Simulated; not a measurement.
# Rh2O5Ti2Sr3, r2SCAN: a self-consistent calculation at fixed positions

Program: an electronic-structure code (development build), plane waves with its own PAW datasets. The cell is a known structure type with other elements put in, then strained and with its atoms displaced. It was generated, and needn't be a real material.

## Input

Lengths are in Å, energies in eV and positions fractional. Keys for the starting density, mixing and convergence are left out.

```yaml
crystal:
  lattice:
    - [-0.011017, 3.698068, 0.016731]
    - [3.632666, -0.011017, -0.002486]
    - [1.818689, 1.790599, -11.738251]
  atoms:
    - { symbol: Rh, position: [0.93699, 0.884253, 0.153425] }
    - { symbol: Rh, position: [0.092613, 0.088934, 0.831636] }
    - { symbol: O, position: [0.997186, 0.970751, 0.993935] }
    - { symbol: O, position: [0.389546, 0.891712, 0.178368] }
    - { symbol: O, position: [0.91822, 0.396199, 0.177769] }
    - { symbol: O, position: [0.569308, 0.064308, 0.819359] }
    - { symbol: O, position: [0.062904, 0.599823, 0.820481] }
    - { symbol: Ti, position: [0.791503, 0.797376, 0.405794] }
    - { symbol: Ti, position: [0.192472, 0.181002, 0.591093] }
    - { symbol: Sr, position: [0.471025, 0.474543, 0.00862] }
    - { symbol: Sr, position: [0.338623, 0.287751, 0.312976] }
    - { symbol: Sr, position: [0.668869, 0.648887, 0.688001] }
kpoints:
  mp_grid: { grid: [5, 5, 2], shift: [0.5, 0.0, 0.0] }
magnetization:
  spin_polarized: false
scf:
  occupations: { method: fermi_dirac }
  lower_state_search: "off"
hamiltonian:
  pseudopotentials: { kind: paw }
  xc: r2scan
basis:
  ecutwfc: 500
```

## Result

- Free energy: -31339.1202 eV per cell, -2611.5934 eV per atom (its zero depends on the PAW datasets)
- Energy extrapolated to zero smearing: -31338.9321 eV per cell
- Valence electrons: 118
- k-points at the start of the run: 26
- Spin: not polarised

Electrons near each atom are the smooth valence density's integral over a sphere (radii in Å: Rh 1.40, O 0.95, Ti 1.40, Sr 1.40). The spheres may overlap, only waves up to 11 Å⁻¹ are summed, and the values aren't ionic charges.

| Atom | Electrons |
|---|---|
| Rh 1 | 18.13 |
| Rh 2 | 18.05 |
| O 3 | 5.88 |
| O 4 | 5.97 |
| O 5 | 5.98 |
| O 6 | 5.96 |
| O 7 | 5.97 |
| Ti 8 | 10.82 |
| Ti 9 | 10.81 |
| Sr 10 | 8.15 |
| Sr 11 | 8.49 |
| Sr 12 | 8.51 |

Long-wave Fourier components of the smooth valence density, as its integral over the cell times exp(-iG·r), in electrons:

| h k l | d, Å | Re | Im |
|---|---|---|---|
| 0 0 1 | 11.745 | 16.4 | 0.44 |
| 0 0 2 | 5.872 | -16.5 | -1.58 |
| 0 0 3 | 3.915 | -19.6 | -4.38 |
| 1 0 0 | 3.658 | 20.7 | -3.09 |
| 1 0 1 | 3.648 | 17.4 | -1.59 |
| 0 1 1 | 3.591 | 17.0 | 3.22 |
| 0 1 0 | 3.589 | 20.2 | 2.16 |
| 1 0 -1 | 3.356 | 0.52 | -2.15 |
| 1 0 2 | 3.332 | -2.23 | -1.05 |
| 0 1 2 | 3.297 | 1.06 | 2.45 |
| 0 1 -1 | 3.294 | -3.92 | 0.77 |
| 0 0 4 | 2.936 | -16.9 | -3.10 |
| 1 0 -2 | 2.919 | -4.00 | 2.63 |
| 1 0 3 | 2.893 | -4.60 | 1.33 |

This state isn't known to be the ground state.
